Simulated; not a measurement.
# Cu2O4H4, r2SCAN: a self-consistent calculation at fixed positions

Program: an electronic-structure code (development build), plane waves with its own PAW datasets. The cell is a slab in vacuum. It was generated, and needn't be a real material.

## Input

Lengths are in Å, energies in eV and positions fractional. Keys for the starting density, mixing and convergence are left out.

```yaml
crystal:
  lattice:
    - [2.898616, 0.0, 0.0]
    - [-1.564322, 5.305122, 0.0]
    - [0.0, 0.0, 15.719084]
  atoms:
    - { symbol: Cu, position: [0.836752, 0.649753, 0.095847] }
    - { symbol: Cu, position: [0.185276, 0.39935, 0.260535] }
    - { symbol: O, position: [0.454615, 0.901693, 0.097472] }
    - { symbol: O, position: [0.541289, 0.131903, 0.256555] }
    - { symbol: O, position: [0.180881, 0.414785, 0.112175] }
    - { symbol: O, position: [0.754257, 0.602846, 0.274092] }
    - { symbol: H, position: [0.475932, 0.990967, 0.045211] }
    - { symbol: H, position: [0.527207, 0.033525, 0.205873] }
    - { symbol: H, position: [0.094841, 0.206707, 0.120671] }
    - { symbol: H, position: [0.861648, 0.822345, 0.277029] }
kpoints:
  mp_grid: { grid: [6, 4, 1], shift: [0.5, 0.0, 0.0] }
magnetization:
  spin_polarized: false
scf:
  occupations: { method: fermi_dirac }
  lower_state_search: "off"
hamiltonian:
  pseudopotentials: { kind: paw }
  xc: r2scan
basis:
  ecutwfc: 500
```

## Result

- Free energy: -15596.4622 eV per cell, -1559.6462 eV per atom (its zero depends on the PAW datasets)
- Energy extrapolated to zero smearing: -15596.4081 eV per cell
- Valence electrons: 66
- k-points at the start of the run: 12
- Spin: not polarised

Electrons near each atom are the smooth valence density's integral over a sphere (radii in Å: Cu 1.40, O 0.95, H 0.66). The spheres may overlap, only waves up to 11 Å⁻¹ are summed, and the values aren't ionic charges.

| Atom | Electrons |
|---|---|
| Cu 1 | 19.03 |
| Cu 2 | 19.36 |
| O 3 | 5.88 |
| O 4 | 5.84 |
| O 5 | 5.76 |
| O 6 | 5.79 |
| H 7 | 1.10 |
| H 8 | 1.09 |
| H 9 | 0.74 |
| H 10 | 0.65 |

Long-wave Fourier components of the smooth valence density, as its integral over the cell times exp(-iG·r), in electrons:

| h k l | d, Å | Re | Im |
|---|---|---|---|
| 0 0 1 | 15.719 | 24.2 | -51.3 |
| 0 0 2 | 7.859 | -20.7 | -25.0 |
| 0 1 0 | 5.305 | -22.9 | 3.18 |
| 0 0 3 | 5.240 | -2.01 | 0.43 |
| 0 1 1 | 5.027 | -8.82 | 30.4 |
| 0 1 -1 | 5.027 | -2.87 | -7.60 |
| 0 1 2 | 4.397 | 22.9 | 21.4 |
| 0 1 -2 | 4.397 | -1.81 | 9.41 |
| 0 0 4 | 3.930 | 4.32 | -24.0 |
| 0 1 3 | 3.728 | 21.7 | -6.38 |
| 0 1 -3 | 3.728 | -22.8 | 1.27 |
| 0 1 4 | 3.158 | 4.47 | -8.26 |
| 0 1 -4 | 3.158 | -11.7 | -26.5 |
| 0 0 5 | 3.144 | -32.6 | -23.1 |

This state isn't known to be the ground state.
